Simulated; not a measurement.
# Co2FeBC5N6, a composed functional: a self-consistent calculation at fixed positions

Program: an electronic-structure code (development build), plane waves with its own PAW datasets. The cell is a crystal's, with a point defect. It was generated, and needn't be a real material.

## Input

Lengths are in Å, energies in eV and positions fractional. Keys for the starting density, mixing and convergence are left out.

```yaml
crystal:
  lattice:
    - [-0.009361, 4.980601, 4.98362]
    - [4.978652, -0.006856, 4.981116]
    - [4.974982, 4.974427, -0.003187]
  atoms:
    - { symbol: Co, position: [0.498464, 0.512544, 0.483167] }
    - { symbol: Co, position: [0.26208, 0.247666, 0.24788] }
    - { symbol: Fe, position: [0.004598, 0.028914, 0.991314] }
    - { symbol: B, position: [0.789016, 0.168723, 0.197558] }
    - { symbol: C, position: [0.813847, 0.19475, 0.797838] }
    - { symbol: C, position: [0.196755, 0.832, 0.806008] }
    - { symbol: C, position: [0.208621, 0.817219, 0.168487] }
    - { symbol: C, position: [0.820914, 0.804, 0.187809] }
    - { symbol: C, position: [0.182034, 0.184831, 0.809645] }
    - { symbol: "N", position: [0.667954, 0.346074, 0.321475] }
    - { symbol: "N", position: [0.704778, 0.292846, 0.674346] }
    - { symbol: "N", position: [0.322273, 0.662762, 0.716914] }
    - { symbol: "N", position: [0.331693, 0.67949, 0.295543] }
    - { symbol: "N", position: [0.694505, 0.681875, 0.300151] }
    - { symbol: "N", position: [0.335899, 0.293163, 0.683728] }
kpoints:
  mp_grid: { grid: [3, 3, 3], shift: [0.0, 0.0, 0.5] }
magnetization:
  spin_polarized: false
scf:
  occupations: { method: fermi_dirac }
  lower_state_search: "off"
hamiltonian:
  pseudopotentials: { kind: paw }
  xc: { exchange: { b88: 0.53, rpbe: 0.47 }, correlation: pbe }
basis:
  ecutwfc: 420
```

## Result

- Free energy: -18464.1288 eV per cell, -1230.9419 eV per atom (its zero depends on the PAW datasets)
- Energy extrapolated to zero smearing: -18463.8098 eV per cell
- Valence electrons: 103
- k-points at the start of the run: 14
- Spin: not polarised

Electrons near each atom are the smooth valence density's integral over a sphere (radii in Å: Co 1.39, Fe 1.40, B 1.15, C 1.06, N 1.02). The spheres may overlap, only waves up to 11 Å⁻¹ are summed, and the values aren't ionic charges.

| Atom | Electrons |
|---|---|
| Co 1 | 18.78 |
| Co 2 | 15.60 |
| Fe 3 | 17.80 |
| B 4 | 3.11 |
| C 5 | 4.61 |
| C 6 | 4.07 |
| C 7 | 4.29 |
| C 8 | 4.26 |
| C 9 | 4.34 |
| N 10 | 4.97 |
| N 11 | 5.34 |
| N 12 | 5.03 |
| N 13 | 5.27 |
| N 14 | 5.24 |
| N 15 | 5.05 |

Long-wave Fourier components of the smooth valence density, as its integral over the cell times exp(-iG·r), in electrons:

| h k l | d, Å | Re | Im |
|---|---|---|---|
| 1 0 0 | 5.760 | -6.80 | -16.1 |
| 0 1 0 | 5.756 | -4.14 | -16.2 |
| 0 0 1 | 5.750 | -2.87 | -14.8 |
| 1 1 1 | 5.745 | -3.20 | 13.3 |
| 1 1 0 | 4.984 | 32.1 | -3.96 |
| 0 1 1 | 4.981 | 35.0 | 3.17 |
| 1 0 1 | 4.981 | 32.0 | 1.94 |
| 1 -1 0 | 3.527 | 35.7 | 0.52 |
| 1 0 -1 | 3.525 | 34.5 | -6.64 |
| 0 1 -1 | 3.523 | 31.4 | -4.56 |
| 2 1 1 | 3.523 | 33.0 | -3.24 |
| 1 2 1 | 3.521 | 36.0 | -3.68 |
| 1 1 2 | 3.518 | 34.8 | 1.74 |
| 1 -1 -1 | 3.007 | 1.78 | 16.5 |

This state isn't known to be the ground state.
